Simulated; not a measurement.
# Ru2Ce2Si2, PBE with spin-orbit coupling: a self-consistent calculation at fixed positions

Program: an electronic-structure code (development build), plane waves with its own PAW datasets. The cell matches entry 1536468 of the Crystallography Open Database, at 1.027 times its volume per atom.

## Input

Lengths are in Å, energies in eV and positions fractional. Keys for the starting density, mixing and convergence are left out.

```yaml
crystal:
  lattice:
    - [4.23494135, 0.0, 0.0]
    - [0.0, 4.23494135, 0.0]
    - [0.0, 0.0, 6.95632253]
  atoms:
    - { symbol: Ru, position: [0.75, 0.25, 0.0], spin: 2, spin_axis: [1.0, 0.0, 0.0] }
    - { symbol: Ru, position: [0.25, 0.75, 0.0], spin: 2, spin_axis: [1.0, 0.0, 0.0] }
    - { symbol: Ce, position: [0.25, 0.25, 0.676], spin: 1, spin_axis: [1.0, 0.0, 0.0] }
    - { symbol: Ce, position: [0.75, 0.75, 0.324], spin: 1, spin_axis: [1.0, 0.0, 0.0] }
    - { symbol: Si, position: [0.25, 0.25, 0.173] }
    - { symbol: Si, position: [0.75, 0.75, 0.827] }
kpoints:
  mp_grid: { grid: [4, 4, 3], shift: [0.5, 0.5, 0.0] }
magnetization:
  noncollinear: true
  spin_orbit: true
scf:
  occupations: { method: fermi_dirac }
hamiltonian:
  pseudopotentials: { kind: paw_fr }
  xc: pbe
basis:
  ecutwfc: 420
```

## Result

- Free energy: -26199.7659 eV per cell, -4366.6277 eV per atom (its zero depends on the PAW datasets)
- Energy extrapolated to zero smearing: -26199.5761 eV per cell
- Valence electrons: 64
- k-points at the start of the run: 8
- Spin: spinor wavefunctions
- Total spin moment of the cell: about (1.5, 0.0, 0.0) μB

Electrons near each atom are the smooth valence density's integral over a sphere (radii in Å: Ru 1.40, Ce 1.40, Si 1.40). The spheres may overlap, only waves up to 11 Å⁻¹ are summed, and the values aren't ionic charges. The spin moments are the program's own, under a smooth weight round each atom that overlaps its neighbours', so an atom can show some of a neighbour's spin and they needn't add up to the total.

| Atom | Electrons | Spin moment (x, y, z), μB |
|---|---|---|
| Ru 1 | 15.41 | -0.03, 0.00, 0.00 |
| Ru 2 | 15.41 | -0.03, 0.00, 0.00 |
| Ce 3 | 9.34 | 0.56, 0.00, 0.00 |
| Ce 4 | 9.34 | 0.56, 0.00, 0.00 |
| Si 5 | 3.75 | 0.00, 0.00, 0.00 |
| Si 6 | 3.75 | 0.00, 0.00, 0.00 |

Long-wave Fourier components of the smooth valence density, as its integral over the cell times exp(-iG·r), in electrons:

| h k l | d, Å | Re | Im |
|---|---|---|---|
| 0 0 1 | 6.956 | 23.2 | 0.00 |
| 0 1 1 | 3.617 | 7.75 | 0.00 |
| 0 1 -1 | 3.617 | -7.75 | 0.00 |
| 1 0 1 | 3.617 | 7.75 | 0.00 |
| 1 0 -1 | 3.617 | -7.75 | 0.00 |
| 0 0 2 | 3.478 | 13.0 | 0.00 |
| 1 1 0 | 2.995 | 8.09 | 0.00 |
| 1 -1 0 | 2.995 | -8.09 | 0.00 |
| 1 1 1 | 2.751 | 20.5 | 0.00 |
| 1 1 -1 | 2.751 | 20.5 | 0.00 |
| 1 -1 1 | 2.751 | -20.5 | 0.00 |
| 1 -1 -1 | 2.751 | -20.5 | 0.00 |
| 0 1 2 | 2.688 | -7.06 | 0.00 |
| 0 1 -2 | 2.688 | 7.06 | 0.00 |

This state isn't known to be the ground state. An open f shell has many self-consistent states, and a run often ends in a higher one.
